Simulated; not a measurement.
# Ag2Cd4Au2Nd2Bi2, PBEsol: a self-consistent calculation at fixed positions

Program: an electronic-structure code (development build), plane waves with its own PAW datasets. The cell is a stack of two films. It was generated, and needn't be a real material.

## Input

Lengths are in Å, energies in eV and positions fractional. Keys for the starting density, mixing and convergence are left out.

```yaml
crystal:
  lattice:
    - [4.677653, -0.155475, -0.211456]
    - [2.204181, 3.917743, -0.008903]
    - [-0.699121, 0.369648, 15.144492]
  atoms:
    - { symbol: Ag, position: [0.346486, 0.24317, 0.221842] }
    - { symbol: Ag, position: [0.573438, 0.627057, 0.488522] }
    - { symbol: Cd, position: [0.315923, 0.305219, 0.036037] }
    - { symbol: Cd, position: [0.626051, 0.578138, 0.285949] }
    - { symbol: Cd, position: [0.92352, 0.98392, 0.18178] }
    - { symbol: Cd, position: [0.255033, 0.244226, 0.436861] }
    - { symbol: Au, position: [0.581056, 0.660379, 0.104292] }
    - { symbol: Au, position: [0.999894, 0.958516, 0.344702] }
    - { symbol: Nd, position: [0.603008, 0.580155, 0.704772] }
    - { symbol: Nd, position: [0.044245, 0.83013, 0.928453] }
    - { symbol: Bi, position: [0.950335, 0.90939, 0.588067] }
    - { symbol: Bi, position: [0.295939, 0.224372, 0.798527] }
kpoints:
  mp_grid: { grid: [4, 5, 2], shift: [0.5, 0.0, 0.5] }
magnetization:
  spin_polarized: false
scf:
  occupations: { method: fermi_dirac }
  lower_state_search: "off"
hamiltonian:
  pseudopotentials: { kind: paw }
  xc: pbesol
basis:
  ecutwfc: 420
```

## Result

- Free energy: -112747.8856 eV per cell, -9395.6571 eV per atom (its zero depends on the PAW datasets)
- Energy extrapolated to zero smearing: -112747.1949 eV per cell
- Valence electrons: 214
- k-points at the start of the run: 20
- Spin: not polarised

Electrons near each atom are the smooth valence density's integral over a sphere (radii in Å: Ag 1.40, Cd 1.40, Au 1.40, Nd 1.40, Bi 1.40). The spheres may overlap, only waves up to 11 Å⁻¹ are summed, and the values aren't ionic charges.

| Atom | Electrons |
|---|---|
| Ag 1 | 18.24 |
| Ag 2 | 18.10 |
| Cd 3 | 19.01 |
| Cd 4 | 18.95 |
| Cd 5 | 19.03 |
| Cd 6 | 18.86 |
| Au 7 | 17.91 |
| Au 8 | 18.02 |
| Nd 9 | 11.61 |
| Nd 10 | 11.55 |
| Bi 11 | 12.89 |
| Bi 12 | 13.08 |

Long-wave Fourier components of the smooth valence density, as its integral over the cell times exp(-iG·r), in electrons:

| h k l | d, Å | Re | Im |
|---|---|---|---|
| 0 0 1 | 15.086 | -5.85 | -55.1 |
| 0 0 2 | 7.543 | -7.88 | -6.42 |
| 0 0 3 | 5.029 | -11.6 | -8.29 |
| 1 0 0 | 4.136 | -15.9 | -14.4 |
| 1 0 -1 | 4.097 | -7.91 | -15.8 |
| 0 1 0 | 3.986 | 0.12 | -2.65 |
| 1 1 0 | 3.913 | 3.00 | -5.12 |
| 0 1 1 | 3.896 | -5.14 | -14.4 |
| 1 0 1 | 3.890 | 1.47 | -7.37 |
| 1 1 -1 | 3.838 | -6.22 | 28.4 |
| 0 1 -1 | 3.812 | 4.32 | -2.79 |
| 1 0 -2 | 3.793 | -20.9 | -28.1 |
| 0 0 4 | 3.772 | 18.6 | 2.04 |
| 1 1 1 | 3.740 | -13.2 | 13.2 |

This state isn't known to be the ground state.
